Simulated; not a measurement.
# Tm2Ge2S8K2, PBE: a self-consistent calculation at fixed positions

Program: an electronic-structure code (development build), plane waves with its own PAW datasets. The cell is a known structure type with other elements put in, at an estimated volume. It was generated, and needn't be a real material.

## Input

Lengths are in Å, energies in eV and positions fractional. Keys for the starting density, mixing and convergence are left out.

```yaml
crystal:
  lattice:
    - [6.376026, 0.0, 0.0]
    - [0.0, 6.547472, 0.0]
    - [-2.624418, 0.0, 8.08096]
  atoms:
    - { symbol: Tm, position: [0.22959, 0.13737, 0.55137] }
    - { symbol: Tm, position: [0.77041, 0.63737, 0.44863] }
    - { symbol: Ge, position: [0.2207, 0.6024, 0.32269] }
    - { symbol: Ge, position: [0.7793, 0.1024, 0.67731] }
    - { symbol: S, position: [0.0145, 0.872, 0.2949] }
    - { symbol: S, position: [0.9855, 0.372, 0.7051] }
    - { symbol: S, position: [0.0279, 0.8633, 0.7226] }
    - { symbol: S, position: [0.9721, 0.3633, 0.2774] }
    - { symbol: S, position: [0.5793, 0.101, 0.8377] }
    - { symbol: S, position: [0.4207, 0.601, 0.1623] }
    - { symbol: S, position: [0.5685, 0.0412, 0.4259] }
    - { symbol: S, position: [0.4315, 0.5412, 0.5741] }
    - { symbol: K, position: [0.2665, 0.117, 0.0638] }
    - { symbol: K, position: [0.7335, 0.617, 0.9362] }
kpoints:
  mp_grid: { grid: [3, 3, 3], shift: [0.5, 0.0, 0.0] }
magnetization:
  spin_polarized: false
scf:
  occupations: { method: fermi_dirac }
  lower_state_search: "off"
hamiltonian:
  pseudopotentials: { kind: paw }
  xc: pbe
basis:
  ecutwfc: 420
```

## Result

- Free energy: -44720.0395 eV per cell, -3194.2885 eV per atom (its zero depends on the PAW datasets)
- Energy extrapolated to zero smearing: -44719.5546 eV per cell
- Valence electrons: 140
- k-points at the start of the run: 10
- Spin: not polarised

Electrons near each atom are the smooth valence density's integral over a sphere (radii in Å: Tm 1.40, Ge 1.40, S 1.32, K 1.40). The spheres may overlap, only waves up to 11 Å⁻¹ are summed, and the values aren't ionic charges.

| Atom | Electrons |
|---|---|
| Tm 1 | 20.80 |
| Tm 2 | 20.80 |
| Ge 3 | 13.67 |
| Ge 4 | 13.67 |
| S 5 | 5.43 |
| S 6 | 5.43 |
| S 7 | 5.41 |
| S 8 | 5.41 |
| S 9 | 5.43 |
| S 10 | 5.43 |
| S 11 | 5.42 |
| S 12 | 5.42 |
| K 13 | 7.84 |
| K 14 | 7.84 |

Long-wave Fourier components of the smooth valence density, as its integral over the cell times exp(-iG·r), in electrons:

| h k l | d, Å | Re | Im |
|---|---|---|---|
| 0 0 1 | 8.081 | -46.1 | 0.00 |
| 1 0 0 | 6.064 | 10.1 | 0.00 |
| 1 0 -1 | 5.783 | 6.85 | 0.00 |
| 0 1 1 | 5.087 | 21.7 | 23.2 |
| 0 1 -1 | 5.087 | -21.7 | -23.2 |
| 1 1 0 | 4.449 | -18.6 | -10.8 |
| 1 -1 0 | 4.449 | 18.6 | -10.8 |
| 1 1 -1 | 4.335 | 12.3 | 2.72 |
| 1 -1 -1 | 4.335 | -12.3 | 2.72 |
| 1 0 1 | 4.260 | -22.6 | 0.00 |
| 0 0 2 | 4.040 | 11.4 | 0.00 |
| 1 0 -2 | 3.977 | 4.92 | 0.00 |
| 1 1 1 | 3.571 | 13.0 | 7.46 |
| 1 -1 1 | 3.571 | -13.0 | 7.46 |

This state isn't known to be the ground state.
